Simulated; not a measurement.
# Cl8Nb2, PBE: a self-consistent calculation at fixed positions

Program: an electronic-structure code (development build), plane waves with its own PAW datasets. The cell is a crystal's, with a point defect. It was generated, and needn't be a real material.

## Input

Lengths are in Å, energies in eV and positions fractional. Keys for the starting density, mixing and convergence are left out.

```yaml
crystal:
  lattice:
    - [0.003189, 6.635144, 0.205066]
    - [3.813561, -3.18279, 4.278046]
    - [4.055294, 3.186594, -4.233738]
  atoms:
    - { symbol: Cl, position: [0.644502, 0.196014, 0.878321] }
    - { symbol: Cl, position: [0.335686, 0.827228, 0.189854] }
    - { symbol: Cl, position: [0.284998, 0.755065, 0.69266] }
    - { symbol: Cl, position: [0.222012, 0.26232, 0.331174] }
    - { symbol: Cl, position: [0.718135, 0.230241, 0.320757] }
    - { symbol: Cl, position: [0.784295, 0.762079, 0.74487] }
    - { symbol: Cl, position: [0.157892, 0.203541, 0.789612] }
    - { symbol: Nb, position: [0.740239, 0.75319, 0.234063] }
    - { symbol: Nb, position: [0.26746, 0.025973, 0.999767] }
    - { symbol: Cl, position: [0.728835, 0.99081, 0.03113] }
kpoints:
  mp_grid: { grid: [4, 3, 3], shift: [0.5, 0.0, 0.5] }
magnetization:
  spin_polarized: false
scf:
  occupations: { method: fermi_dirac }
  lower_state_search: "off"
hamiltonian:
  pseudopotentials: { kind: paw }
  xc: pbe
basis:
  ecutwfc: 420
```

## Result

- Free energy: -17737.3294 eV per cell, -1773.7329 eV per atom (its zero depends on the PAW datasets)
- Energy extrapolated to zero smearing: -17737.2005 eV per cell
- Valence electrons: 82
- k-points at the start of the run: 18
- Spin: not polarised

Electrons near each atom are the smooth valence density's integral over a sphere (radii in Å: Cl 1.28, Nb 1.40). The spheres may overlap, only waves up to 11 Å⁻¹ are summed, and the values aren't ionic charges.

| Atom | Electrons |
|---|---|
| Cl 1 | 6.59 |
| Cl 2 | 6.38 |
| Cl 3 | 6.28 |
| Cl 4 | 6.28 |
| Cl 5 | 6.26 |
| Cl 6 | 6.29 |
| Cl 7 | 6.24 |
| Nb 8 | 11.05 |
| Nb 9 | 11.84 |
| Cl 10 | 6.83 |

Long-wave Fourier components of the smooth valence density, as the integral over the cell of the density times exp(-iG·r), in electrons:

| h k l | d, Å | Re | Im |
|---|---|---|---|
| 0 0 1 | 5.901 | 17.5 | -6.30 |
| 0 1 0 | 5.775 | 23.5 | 3.16 |
| 1 0 0 | 5.436 | -5.76 | -0.01 |
| 1 -1 1 | 5.123 | 0.69 | -8.73 |
| 1 0 1 | 5.074 | 3.73 | 2.58 |
| 1 -1 0 | 5.062 | 4.61 | -2.47 |
| 0 1 -1 | 4.353 | 13.5 | 0.05 |
| 0 1 1 | 3.934 | 17.4 | -0.96 |
| 1 0 -1 | 3.404 | -9.07 | -4.12 |
| 1 1 0 | 3.359 | -8.70 | -5.61 |
| 2 -1 1 | 3.313 | -8.39 | 6.92 |
| 1 -1 2 | 3.251 | -6.01 | -4.18 |
| 1 -2 1 | 3.205 | -2.97 | -3.98 |
| 1 -1 -1 | 3.204 | -2.84 | -2.46 |

This state isn't known to be the ground state.
